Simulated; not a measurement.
# Al3Eu3Ge2Ni, a composed functional: a self-consistent calculation at fixed positions

Program: an electronic-structure code (development build), plane waves with its own PAW datasets. The cell is a known structure type with other elements put in, at an estimated volume. It was generated, and needn't be a real material.

## Input

Lengths are in Å, energies in eV and positions fractional. Keys for the starting density, mixing and convergence are left out.

```yaml
crystal:
  lattice:
    - [7.29640322, 0.0, 0.0]
    - [0.0, 7.29640322, 0.0]
    - [0.0, 0.0, 4.36486232]
  atoms:
    - { symbol: Al, position: [0.2268, 0.0, 0.5] }
    - { symbol: Al, position: [0.7732, 0.7732, 0.5] }
    - { symbol: Al, position: [0.0, 0.2268, 0.5] }
    - { symbol: Eu, position: [0.5963, 0.0, 0.0] }
    - { symbol: Eu, position: [0.4037, 0.4037, 0.0] }
    - { symbol: Eu, position: [0.0, 0.5963, 0.0] }
    - { symbol: Ge, position: [0.33333, 0.66667, 0.5] }
    - { symbol: Ge, position: [0.66667, 0.33333, 0.5] }
    - { symbol: Ni, position: [0.0, 0.0, 0.0] }
kpoints:
  mp_grid: { grid: [3, 3, 4], shift: [0.0, 0.0, 0.0] }
magnetization:
  spin_polarized: false
scf:
  occupations: { method: fermi_dirac }
  lower_state_search: "off"
hamiltonian:
  pseudopotentials: { kind: paw }
  xc: { exchange: b88, correlation: vwn5 }
basis:
  ecutwfc: 420
```

## Result

- Free energy: -42808.0943 eV per cell, -4756.4549 eV per atom (its zero depends on the PAW datasets)
- Energy extrapolated to zero smearing: -42807.3845 eV per cell
- Valence electrons: 106
- k-points at the start of the run: 12
- Spin: not polarised

Electrons near each atom are the smooth valence density's integral over a sphere (radii in Å: Al 1.40, Eu 1.40, Ge 1.40, Ni 1.38). The spheres may overlap, only waves up to 11 Å⁻¹ are summed, and the values aren't ionic charges.

| Atom | Electrons |
|---|---|
| Al 1 | 2.08 |
| Al 2 | 1.96 |
| Al 3 | 2.08 |
| Eu 4 | 14.78 |
| Eu 5 | 14.84 |
| Eu 6 | 14.78 |
| Ge 7 | 12.92 |
| Ge 8 | 12.92 |
| Ni 9 | 17.38 |

Long-wave Fourier components of the smooth valence density, as its integral over the cell times exp(-iG·r), in electrons:

| h k l | d, Å | Re | Im |
|---|---|---|---|
| 0 1 0 | 7.296 | -2.66 | 0.03 |
| 1 0 0 | 7.296 | -2.66 | 0.03 |
| 1 1 0 | 5.159 | 22.1 | 25.2 |
| 1 -1 0 | 5.159 | -2.28 | 0.00 |
| 0 0 1 | 4.365 | 25.8 | 0.00 |
| 0 1 1 | 3.746 | 17.2 | 0.06 |
| 0 1 -1 | 3.746 | 17.2 | 0.06 |
| 1 0 1 | 3.746 | 17.2 | 0.06 |
| 1 0 -1 | 3.746 | 17.2 | 0.06 |
| 0 2 0 | 3.648 | 22.2 | 0.01 |
| 2 0 0 | 3.648 | 22.2 | 0.01 |
| 1 1 1 | 3.332 | -19.2 | 23.2 |
| 1 1 -1 | 3.332 | -19.2 | 23.2 |
| 1 -1 1 | 3.332 | 16.9 | 0.00 |

A later search on this cell and these settings reached a state 17 meV per atom lower, so the state above isn't the ground state.
